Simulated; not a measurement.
# EuCr5, r2SCAN: a self-consistent calculation at fixed positions

Program: an electronic-structure code (development build), plane waves with its own PAW datasets. The cell is a known structure type with other elements put in, at an estimated volume. It was generated, and needn't be a real material.

## Input

Lengths are in Å, energies in eV and positions fractional. Keys for the starting density, mixing and convergence are left out.

```yaml
crystal:
  lattice:
    - [5.08910776, 0.0, 0.0]
    - [-2.54455388, 4.40729687, 0.0]
    - [0.0, 0.0, 4.24026658]
  atoms:
    - { symbol: Eu, position: [0.0, 0.0, 0.0] }
    - { symbol: Cr, position: [0.5, 0.0, 0.5] }
    - { symbol: Cr, position: [0.5, 0.5, 0.5] }
    - { symbol: Cr, position: [0.0, 0.5, 0.5] }
    - { symbol: Cr, position: [0.3333, 0.6667, 0.0] }
    - { symbol: Cr, position: [0.6666, 0.3333, 0.0] }
kpoints:
  mp_grid: { grid: [4, 4, 4], shift: [0.0, 0.0, 0.5] }
magnetization:
  spin_polarized: true
scf:
  occupations: { method: fermi_dirac }
hamiltonian:
  pseudopotentials: { kind: paw }
  xc: r2scan
basis:
  ecutwfc: 500
```

## Result

- Free energy: -25689.9659 eV per cell, -4281.6610 eV per atom (its zero depends on the PAW datasets)
- Energy extrapolated to zero smearing: -25689.8512 eV per cell
- Valence electrons: 87
- k-points at the start of the run: 32 (the crystal's symmetry wasn't imposed)
- Spin: collinear
- Total spin moment of the cell: about -4.5 μB

Electrons near each atom are the smooth valence density's integral over a sphere (radii in Å: Eu 1.40, Cr 1.40). The spheres may overlap, only waves up to 11 Å⁻¹ are summed, and the values aren't ionic charges. The spin moments are the program's own, from other spheres that don't overlap.

| Atom | Electrons | Spin moment, μB |
|---|---|---|
| Eu 1 | 14.98 | -6.60 |
| Cr 2 | 13.61 | -2.90 |
| Cr 3 | 13.61 | -2.90 |
| Cr 4 | 13.60 | 2.84 |
| Cr 5 | 13.56 | 2.73 |
| Cr 6 | 13.56 | 2.73 |

Long-wave Fourier components of the smooth valence density, as its integral over the cell times exp(-iG·r), in electrons:

| h k l | d, Å | Re | Im |
|---|---|---|---|
| 0 1 0 | 4.407 | -10.3 | 0.00 |
| 1 0 0 | 4.407 | -10.3 | 0.00 |
| 1 -1 0 | 4.407 | -10.3 | 0.00 |
| 0 0 1 | 4.240 | 1.20 | 0.00 |
| 0 1 1 | 3.056 | 9.90 | 0.00 |
| 0 1 -1 | 3.056 | 9.90 | 0.00 |
| 1 0 1 | 3.056 | 9.87 | 0.00 |
| 1 0 -1 | 3.056 | 9.87 | 0.00 |
| 1 -1 1 | 3.056 | 9.90 | 0.00 |
| 1 -1 -1 | 3.056 | 9.90 | 0.00 |
| 1 1 0 | 2.545 | 16.6 | 0.01 |
| 1 -2 0 | 2.545 | 16.5 | 0.01 |
| 2 -1 0 | 2.545 | 16.6 | 0.01 |
| 0 2 0 | 2.204 | 21.4 | 0.00 |

This state isn't known to be the ground state.
